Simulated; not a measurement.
# Bi2CO5, PBE: a self-consistent calculation at fixed positions

Program: an electronic-structure code (development build), plane waves with its own PAW datasets. The cell is strained, with displaced atoms. It was generated, and needn't be a real material.

## Input

Lengths are in Å, energies in eV and positions fractional. Keys for the starting density, mixing and convergence are left out.

```yaml
crystal:
  lattice:
    - [0.005211, 3.777207, 0.022365]
    - [3.775779, 0.005215, -0.046624]
    - [1.972977, 1.851614, -6.617109]
  atoms:
    - { symbol: Bi, position: [0.9974, 0.996737, 0.002308] }
    - { symbol: Bi, position: [0.676699, 0.683669, 0.62851] }
    - { symbol: C, position: [0.331514, 0.336949, 0.32561] }
    - { symbol: O, position: [0.603012, 0.095829, 0.793861] }
    - { symbol: O, position: [0.100441, 0.598426, 0.794095] }
    - { symbol: O, position: [0.589025, 0.29914, 0.384855] }
    - { symbol: O, position: [0.014876, 0.315309, 0.393368] }
    - { symbol: O, position: [0.449159, 0.434474, 0.117844] }
kpoints:
  mp_grid: { grid: [5, 5, 3], shift: [0.5, 0.5, 0.0] }
magnetization:
  spin_polarized: false
scf:
  occupations: { method: fermi_dirac }
  lower_state_search: "off"
hamiltonian:
  pseudopotentials: { kind: paw }
  xc: pbe
basis:
  ecutwfc: 420
```

## Result

- Free energy: -27872.7365 eV per cell, -3484.0921 eV per atom (its zero depends on the PAW datasets)
- Energy extrapolated to zero smearing: -27872.7179 eV per cell
- Valence electrons: 64
- k-points at the start of the run: 38
- Spin: not polarised

Electrons near each atom are the smooth valence density's integral over a sphere (radii in Å: Bi 1.40, C 1.06, O 0.95). The spheres may overlap, only waves up to 11 Å⁻¹ are summed, and the values aren't ionic charges.

| Atom | Electrons |
|---|---|
| Bi 1 | 12.59 |
| Bi 2 | 12.90 |
| C 3 | 6.95 |
| O 4 | 5.74 |
| O 5 | 5.74 |
| O 6 | 6.32 |
| O 7 | 6.28 |
| O 8 | 5.85 |

Long-wave Fourier components of the smooth valence density, as the integral over the cell of the density times exp(-iG·r), in electrons:

| h k l | d, Å | Re | Im |
|---|---|---|---|
| 0 0 1 | 6.603 | 0.94 | 5.80 |
| 0 1 1 | 3.654 | -3.59 | 4.59 |
| 1 0 0 | 3.643 | 0.01 | 7.09 |
| 1 0 1 | 3.620 | 0.93 | -6.54 |
| 0 1 0 | 3.606 | -3.77 | -4.62 |
| 0 0 2 | 3.302 | 1.07 | 2.46 |
| 0 1 2 | 2.901 | 21.9 | 2.22 |
| 1 0 -1 | 2.884 | 12.7 | -7.10 |
| 1 0 2 | 2.850 | 13.0 | 7.79 |
| 0 1 -1 | 2.831 | 22.1 | -2.11 |
| 1 1 1 | 2.674 | 10.2 | 0.28 |
| 1 -1 0 | 2.666 | 9.12 | 0.12 |
| 1 -1 -1 | 2.495 | 4.32 | 5.31 |
| 1 1 2 | 2.486 | 2.61 | -6.91 |

This state isn't known to be the ground state.
